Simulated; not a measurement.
# Sr2Ag2As2, r2SCAN: a self-consistent calculation at fixed positions

Program: an electronic-structure code (development build), plane waves with its own PAW datasets. The cell matches entry 7209311 of the Crystallography Open Database, at 1.038 times its volume per atom.

## Input

Lengths are in Å, energies in eV and positions fractional. Keys for the starting density, mixing and convergence are left out.

```yaml
crystal:
  lattice:
    - [4.584894, 0.0, 0.0]
    - [-2.292447, 3.970635, 0.0]
    - [0.0, 0.0, 8.393321]
  atoms:
    - { symbol: Sr, position: [0.0, 0.0, 0.0] }
    - { symbol: Sr, position: [0.0, 0.0, 0.5] }
    - { symbol: Ag, position: [0.3333, 0.6667, 0.75] }
    - { symbol: Ag, position: [0.6666, 0.3333, 0.25] }
    - { symbol: As, position: [0.3333, 0.6667, 0.25] }
    - { symbol: As, position: [0.6666, 0.3333, 0.75] }
kpoints:
  mp_grid: { grid: [5, 5, 2], shift: [0.0, 0.0, 0.0] }
magnetization:
  spin_polarized: false
scf:
  occupations: { method: fermi_dirac }
  lower_state_search: "off"
hamiltonian:
  pseudopotentials: { kind: paw }
  xc: r2scan
basis:
  ecutwfc: 500
```

## Result

- Free energy: -32052.7752 eV per cell, -5342.1292 eV per atom (its zero depends on the PAW datasets)
- Energy extrapolated to zero smearing: -32052.7707 eV per cell
- Valence electrons: 88
- k-points at the start of the run: 18
- Spin: not polarised

Electrons near each atom are the smooth valence density's integral over a sphere (radii in Å: Sr 1.40, Ag 1.40, As 1.40). The spheres may overlap, only waves up to 11 Å⁻¹ are summed, and the values aren't ionic charges.

| Atom | Electrons |
|---|---|
| Sr 1 | 7.99 |
| Sr 2 | 7.99 |
| Ag 3 | 18.15 |
| Ag 4 | 18.15 |
| As 5 | 14.12 |
| As 6 | 14.12 |

Long-wave Fourier components of the smooth valence density, as its integral over the cell times exp(-iG·r), in electrons:

| h k l | d, Å | Re | Im |
|---|---|---|---|
| 0 0 2 | 4.197 | -42.0 | 0.00 |
| 0 1 0 | 3.971 | -14.6 | 0.00 |
| 1 0 0 | 3.971 | -14.7 | -0.01 |
| 1 -1 0 | 3.971 | -14.7 | -0.01 |
| 0 1 1 | 3.589 | -4.97 | 0.00 |
| 0 1 -1 | 3.589 | 4.97 | 0.00 |
| 1 0 1 | 3.589 | 4.97 | 0.00 |
| 1 0 -1 | 3.589 | -4.97 | 0.00 |
| 1 -1 1 | 3.589 | -4.97 | 0.00 |
| 1 -1 -1 | 3.589 | 4.97 | 0.00 |
| 0 1 2 | 2.884 | 30.8 | 0.00 |
| 0 1 -2 | 2.884 | 30.8 | 0.00 |
| 1 0 2 | 2.884 | 30.9 | 0.01 |
| 1 0 -2 | 2.884 | 30.9 | 0.01 |

This state isn't known to be the ground state.
